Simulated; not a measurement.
# K2OsBr6, PBE: a self-consistent calculation at fixed positions

Program: an electronic-structure code (development build), plane waves with its own PAW datasets. The cell is a slab in vacuum. It was generated, and needn't be a real material.

## Input

Lengths are in Å, energies in eV and positions fractional. Keys for the starting density, mixing and convergence are left out.

```yaml
crystal:
  lattice:
    - [7.262235, 0.0, 0.0]
    - [-3.85549, 6.352911, 0.0]
    - [0.0, 0.0, 23.12685842]
  atoms:
    - { symbol: K, position: [0.636903, 0.377135, 0.46703355] }
    - { symbol: K, position: [0.999289, 0.044245, 0.59602193] }
    - { symbol: Os, position: [0.951069, 0.024481, 0.40095289] }
    - { symbol: Br, position: [0.98434, 0.542052, 0.58947832] }
    - { symbol: Br, position: [0.134138, 0.371324, 0.46527778] }
    - { symbol: Br, position: [0.631657, 0.873215, 0.46280164] }
    - { symbol: Br, position: [0.491556, 0.059995, 0.59660604] }
    - { symbol: Br, position: [0.121054, 0.875797, 0.46151729] }
    - { symbol: Br, position: [0.500172, 0.552114, 0.59904711] }
kpoints:
  mp_grid: { grid: [3, 3, 1], shift: [0.5, 0.0, 0.0] }
magnetization:
  spin_polarized: false
scf:
  occupations: { method: fermi_dirac }
hamiltonian:
  pseudopotentials: { kind: paw }
  xc: pbe
basis:
  ecutwfc: 420
efield:
  axis: 3
  dipole_correction: true
```

## Result

- Free energy: -31160.5988 eV per cell, -3462.2888 eV per atom (its zero depends on the PAW datasets)
- Energy extrapolated to zero smearing: -31160.4139 eV per cell
- Valence electrons: 76
- k-points at the start of the run: 5
- Spin: not polarised

Electrons near each atom are the smooth valence density's integral over a sphere (radii in Å: K 1.40, Os 1.40, Br 1.40). The spheres may overlap, only waves up to 11 Å⁻¹ are summed, and the values aren't ionic charges.

| Atom | Electrons |
|---|---|
| K 1 | 7.78 |
| K 2 | 7.77 |
| Os 3 | 14.49 |
| Br 4 | 5.87 |
| Br 5 | 5.96 |
| Br 6 | 6.04 |
| Br 7 | 5.88 |
| Br 8 | 6.04 |
| Br 9 | 5.88 |

Long-wave Fourier components of the smooth valence density, as its integral over the cell times exp(-iG·r), in electrons:

| h k l | d, Å | Re | Im |
|---|---|---|---|
| 0 0 1 | 23.127 | -66.1 | 1.01 |
| 0 0 2 | 11.563 | 40.8 | 0.19 |
| 0 0 3 | 7.709 | -10.5 | -4.43 |
| 1 -1 0 | 6.400 | 14.8 | 3.93 |
| 0 1 0 | 6.353 | 13.8 | -4.09 |
| 1 0 0 | 6.208 | 13.9 | 6.03 |
| 1 -1 1 | 6.168 | -8.38 | -8.72 |
| 1 -1 -1 | 6.168 | -15.4 | 3.15 |
| 0 1 1 | 6.126 | -11.6 | -3.34 |
| 0 1 -1 | 6.126 | -10.1 | 10.5 |
| 1 0 1 | 5.996 | -8.86 | -12.1 |
| 1 0 -1 | 5.996 | -13.7 | 1.76 |
| 0 0 4 | 5.782 | -13.3 | 10.6 |
| 1 -1 2 | 5.600 | -0.92 | 9.30 |

This state isn't known to be the ground state.
